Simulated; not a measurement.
# OBr2, r2SCAN: a self-consistent calculation at fixed positions

Program: an electronic-structure code (development build), plane waves with its own PAW datasets. The system is an isolated atom, molecule or cluster in a periodic box.

## Input

Lengths are in Å, energies in eV and positions fractional. Keys for the starting density, mixing and convergence are left out.

```yaml
crystal:
  lattice:
    - [10.384094, 0.0, 0.0]
    - [0.0, 12.358964, 0.0]
    - [0.0, 0.0, 10.391455]
  atoms:
    - { symbol: O, position: [0.45520169, 0.48757857, 0.454879207] }
    - { symbol: Br, position: [0.538309743, 0.617536154, 0.487016783] }
    - { symbol: Br, position: [0.54479831, 0.382463846, 0.545120793] }
kpoints:
  mp_grid: { grid: [1, 1, 1], shift: [0.0, 0.0, 0.0] }
magnetization:
  spin_polarized: false
scf:
  occupations: { method: fixed }
  lower_state_search: "off"
hamiltonian:
  pseudopotentials: { kind: paw }
  xc: r2scan
basis:
  ecutwfc: 500
```

## Result

- Free energy: -6150.3621 eV per cell, -2050.1207 eV per atom (its zero depends on the PAW datasets)
- Valence electrons: 20
- k-points at the start of the run: 1
- Spin: not polarised

Electrons near each atom are the smooth valence density's integral over a sphere (radii in Å: O 0.95, Br 1.40). The spheres may overlap, only waves up to 11 Å⁻¹ are summed, and the values aren't ionic charges.

| Atom | Electrons |
|---|---|
| O 1 | 5.57 |
| Br 2 | 6.17 |
| Br 3 | 6.17 |

Long-wave Fourier components of the smooth valence density, as its integral over the cell times exp(-iG·r), in electrons:

| h k l | d, Å | Re | Im |
|---|---|---|---|
| 0 1 0 | 12.359 | -15.7 | -0.46 |
| 0 0 1 | 10.392 | -18.2 | -0.40 |
| 1 0 0 | 10.384 | -18.1 | 1.64 |
| 0 1 1 | 7.954 | 15.7 | 1.00 |
| 0 1 -1 | 7.954 | 13.0 | -0.40 |
| 1 1 0 | 7.950 | 14.3 | -0.37 |
| 1 -1 0 | 7.950 | 14.2 | -1.15 |
| 1 0 1 | 7.345 | 15.7 | -1.01 |
| 1 0 -1 | 7.345 | 17.2 | -1.86 |
| 1 1 1 | 6.314 | -13.5 | 0.08 |
| 1 1 -1 | 6.314 | -12.5 | 0.71 |
| 1 -1 1 | 6.314 | -11.1 | -0.17 |
| 1 -1 -1 | 6.314 | -14.8 | 1.95 |
| 0 2 0 | 6.179 | 6.61 | 0.83 |

This state isn't known to be the ground state.
